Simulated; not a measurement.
# Ge4Au4Dy4, PBE: a self-consistent calculation at fixed positions

Program: an electronic-structure code (development build), plane waves with its own PAW datasets. The cell matches entry 1510120 of the Crystallography Open Database, at 0.979 times its volume per atom.

## Input

Lengths are in Å, energies in eV and positions fractional. Keys for the starting density, mixing and convergence are left out.

```yaml
crystal:
  lattice:
    - [2.19017999, 3.79350494, 0.0]
    - [6.57053996, -3.79350494, 0.0]
    - [0.0, 0.0, 7.23638248]
  atoms:
    - { symbol: Ge, position: [0.0, 0.3333, 0.48] }
    - { symbol: Ge, position: [0.5, 0.8333, 0.48] }
    - { symbol: Ge, position: [0.49995, 0.16665, 0.98] }
    - { symbol: Ge, position: [0.99995, 0.66665, 0.98] }
    - { symbol: Au, position: [0.0, 0.3333, 0.046] }
    - { symbol: Au, position: [0.5, 0.8333, 0.046] }
    - { symbol: Au, position: [0.49995, 0.16665, 0.546] }
    - { symbol: Au, position: [0.99995, 0.66665, 0.546] }
    - { symbol: Dy, position: [0.0, 0.0, 0.0], spin: 5.0 }
    - { symbol: Dy, position: [0.5, 0.5, 0.0], spin: 5.0 }
    - { symbol: Dy, position: [0.0, 0.0, 0.5], spin: 5.0 }
    - { symbol: Dy, position: [0.5, 0.5, 0.5], spin: 5.0 }
kpoints:
  mp_grid: { grid: [4, 3, 3], shift: [0.5, 0.0, 0.5] }
magnetization:
  spin_polarized: true
scf:
  occupations: { method: fermi_dirac }
hamiltonian:
  pseudopotentials: { kind: paw }
  xc: pbe
basis:
  ecutwfc: 420
```

## Result

- Free energy: -112189.1913 eV per cell, -9349.0993 eV per atom (its zero depends on the PAW datasets)
- Energy extrapolated to zero smearing: -112188.8711 eV per cell
- Valence electrons: 212
- k-points at the start of the run: 18
- Spin: collinear

Electrons near each atom are the smooth valence density's integral over a sphere (radii in Å: Ge 1.40, Au 1.40, Dy 1.40). The spheres may overlap, only waves up to 11 Å⁻¹ are summed, and the values aren't ionic charges. The spin moments are the program's own, from other spheres that don't overlap.

| Atom | Electrons | Spin moment, μB |
|---|---|---|
| Ge 1 | 13.47 | -0.03 |
| Ge 2 | 13.47 | -0.03 |
| Ge 3 | 13.47 | -0.03 |
| Ge 4 | 13.47 | -0.03 |
| Au 5 | 18.36 | 0.00 |
| Au 6 | 18.36 | 0.00 |
| Au 7 | 18.36 | 0.00 |
| Au 8 | 18.36 | 0.00 |
| Dy 9 | 18.55 | 4.67 |
| Dy 10 | 18.55 | 4.67 |
| Dy 11 | 18.55 | 4.67 |
| Dy 12 | 18.55 | 4.67 |

Long-wave Fourier components of the smooth valence density, as its integral over the cell times exp(-iG·r), in electrons:

| h k l | d, Å | Re | Im |
|---|---|---|---|
| 1 -1 0 | 3.793 | 8.49 | 0.00 |
| 1 1 0 | 3.793 | 8.47 | -0.02 |
| 0 2 0 | 3.793 | 8.46 | -0.02 |
| 0 0 2 | 3.618 | 144 | -18.8 |
| 1 -1 1 | 3.360 | 17.0 | 7.20 |
| 1 -1 -1 | 3.360 | -17.0 | 7.19 |
| 1 1 1 | 3.360 | -17.0 | -7.20 |
| 1 1 -1 | 3.360 | 17.0 | -7.19 |
| 0 2 1 | 3.360 | 17.0 | 7.20 |
| 0 2 -1 | 3.360 | -17.0 | 7.19 |
| 1 -1 2 | 2.618 | 11.4 | 6.63 |
| 1 -1 -2 | 2.618 | 11.4 | -6.63 |
| 1 1 2 | 2.618 | 11.4 | 6.62 |
| 1 1 -2 | 2.618 | 11.4 | -6.64 |

This state isn't known to be the ground state. An open f shell has many self-consistent states, and a run often ends in a higher one.
